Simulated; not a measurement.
# Sc2Al2O2C2, a composed functional: a self-consistent calculation at fixed positions

Program: an electronic-structure code (development build), plane waves with its own PAW datasets. The cell is strained, with displaced atoms. It was generated, and needn't be a real material.

## Input

Lengths are in Å, energies in eV and positions fractional. Keys for the starting density, mixing and convergence are left out.

```yaml
crystal:
  lattice:
    - [1.615851, 2.909476, -0.016159]
    - [-1.635038, 2.920554, 0.012025]
    - [-0.080395, -1.950694, 9.852811]
  atoms:
    - { symbol: Sc, position: [0.948766, 0.035319, 0.991145] }
    - { symbol: Sc, position: [0.51475, 0.582383, 0.503979] }
    - { symbol: Al, position: [0.745599, 0.734462, 0.211175] }
    - { symbol: Al, position: [0.354092, 0.234629, 0.785428] }
    - { symbol: O, position: [0.155841, 0.223679, 0.591679] }
    - { symbol: O, position: [0.842941, 0.77415, 0.39094] }
    - { symbol: C, position: [0.601472, 0.634994, 0.850256] }
    - { symbol: C, position: [0.39223, 0.363205, 0.132361] }
kpoints:
  mp_grid: { grid: [5, 5, 1], shift: [0, 0, 0] }
magnetization:
  spin_polarized: false
scf:
  occupations: { method: fermi_dirac }
hamiltonian:
  pseudopotentials: { kind: paw }
  xc: { exchange: pbe, correlation: pbe, exx: { coeff: 0.263 } }
total_charge: -1
basis:
  ecutwfc: 420
```

## Result

The hybrid ran on the mesh above. Its free energy and density were then corrected to a 6×6×2 mesh, by adding the change that a PBE run showed between the two meshes.

- Free energy: -6981.2483 eV per cell, -872.6560 eV per atom (its zero depends on the PAW datasets)
- Valence electrons: 49
- k-points at the start of the run: 13
- Spin: not polarised

Electrons near each atom are the smooth valence density's integral over a sphere (radii in Å: Sc 1.40, Al 1.40, O 0.95, C 1.06). The spheres may overlap, only waves up to 11 Å⁻¹ are summed, and the values aren't ionic charges.

| Atom | Electrons |
|---|---|
| Sc 1 | 10.08 |
| Sc 2 | 10.28 |
| Al 3 | 3.29 |
| Al 4 | 3.22 |
| O 5 | 5.90 |
| O 6 | 5.87 |
| C 7 | 4.05 |
| C 8 | 3.98 |

Long-wave Fourier components of the smooth valence density, as its integral over the cell times exp(-iG·r), in electrons:

| h k l | d, Å | Re | Im |
|---|---|---|---|
| 0 0 1 | 9.850 | -3.27 | 0.58 |
| 0 0 2 | 4.925 | 16.2 | 0.71 |
| 0 0 3 | 3.283 | -2.97 | 1.28 |
| 1 1 -1 | 2.901 | -0.83 | 3.65 |
| 1 1 0 | 2.859 | 4.16 | -2.78 |
| 0 1 0 | 2.838 | -1.12 | 1.67 |
| 1 0 0 | 2.814 | 0.60 | 2.49 |
| 1 0 -1 | 2.789 | 2.67 | 1.83 |
| 0 1 -1 | 2.788 | 4.98 | -4.28 |
| 1 1 -2 | 2.713 | 10.4 | -3.25 |
| 0 1 1 | 2.670 | 10.4 | -3.88 |
| 1 0 1 | 2.630 | 7.35 | 1.00 |
| 1 1 1 | 2.613 | 12.4 | 5.16 |
| 1 0 -2 | 2.569 | 10.8 | 0.34 |

This state isn't known to be the ground state.
